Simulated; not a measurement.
# Zr4Ni2, PBE with spin-orbit coupling: a self-consistent calculation at fixed positions

Program: an electronic-structure code (development build), plane waves with its own PAW datasets. The cell matches entry 1539772 of the Crystallography Open Database, at 0.972 times its volume per atom.

## Input

Lengths are in Å, energies in eV and positions fractional. Keys for the starting density, mixing and convergence are left out.

```yaml
crystal:
  lattice:
    - [-3.21340625, 3.21340625, 2.6081714]
    - [3.21340625, -3.21340625, 2.6081714]
    - [3.21340625, 3.21340625, -2.6081714]
  atoms:
    - { symbol: Zr, position: [0.6641, 0.1641, 0.8282] }
    - { symbol: Zr, position: [0.1641, 0.3359, 0.5] }
    - { symbol: Zr, position: [0.3359, 0.8359, 0.1718] }
    - { symbol: Zr, position: [0.8359, 0.6641, 0.5] }
    - { symbol: Ni, position: [0.25, 0.25, 0.0], spin: 2, spin_axis: [0.61328, 0.61328, -0.49777] }
    - { symbol: Ni, position: [0.75, 0.75, 0.0], spin: 2, spin_axis: [0.61328, 0.61328, -0.49777] }
kpoints:
  mp_grid: { grid: [5, 5, 4], shift: [0.5, 0.5, 0.0] }
magnetization:
  noncollinear: true
  spin_orbit: true
scf:
  occupations: { method: fermi_dirac }
hamiltonian:
  pseudopotentials: { kind: paw_fr }
  xc: pbe
basis:
  ecutwfc: 420
```

## Result

- Free energy: -28420.9146 eV per cell, -4736.8191 eV per atom (its zero depends on the PAW datasets)
- Energy extrapolated to zero smearing: -28420.8104 eV per cell
- Valence electrons: 84
- k-points at the start of the run: 33
- Spin: spinor wavefunctions, with every site's spin moment under 0.01 μB

Electrons near each atom are the smooth valence density's integral over a sphere (radii in Å: Zr 1.40, Ni 1.38). The spheres may overlap, only waves up to 11 Å⁻¹ are summed, and the values aren't ionic charges.

| Atom | Electrons |
|---|---|
| Zr 1 | 10.13 |
| Zr 2 | 10.13 |
| Zr 3 | 10.13 |
| Zr 4 | 10.13 |
| Ni 5 | 17.90 |
| Ni 6 | 17.90 |

Long-wave Fourier components of the smooth valence density, as its integral over the cell times exp(-iG·r), in electrons:

| h k l | d, Å | Re | Im |
|---|---|---|---|
| 1 -1 0 | 4.544 | 22.5 | 0.00 |
| 0 0 1 | 4.544 | 22.5 | 0.00 |
| 1 -1 -1 | 3.213 | 16.0 | 0.00 |
| 1 -1 1 | 3.213 | 16.0 | 0.00 |
| 1 1 -1 | 2.608 | -5.61 | 0.00 |
| 0 1 1 | 2.517 | 14.1 | 0.00 |
| 0 1 -2 | 2.517 | -14.1 | 0.00 |
| 1 0 1 | 2.517 | -14.1 | 0.00 |
| 1 0 -2 | 2.517 | 14.1 | 0.00 |
| 1 -2 0 | 2.517 | -14.1 | 0.00 |
| 1 -2 1 | 2.517 | 14.1 | 0.00 |
| 2 -1 0 | 2.517 | 14.1 | 0.00 |
| 2 -1 -1 | 2.517 | -14.1 | 0.00 |
| 2 -2 0 | 2.272 | 26.5 | 0.00 |

This state isn't known to be the ground state.
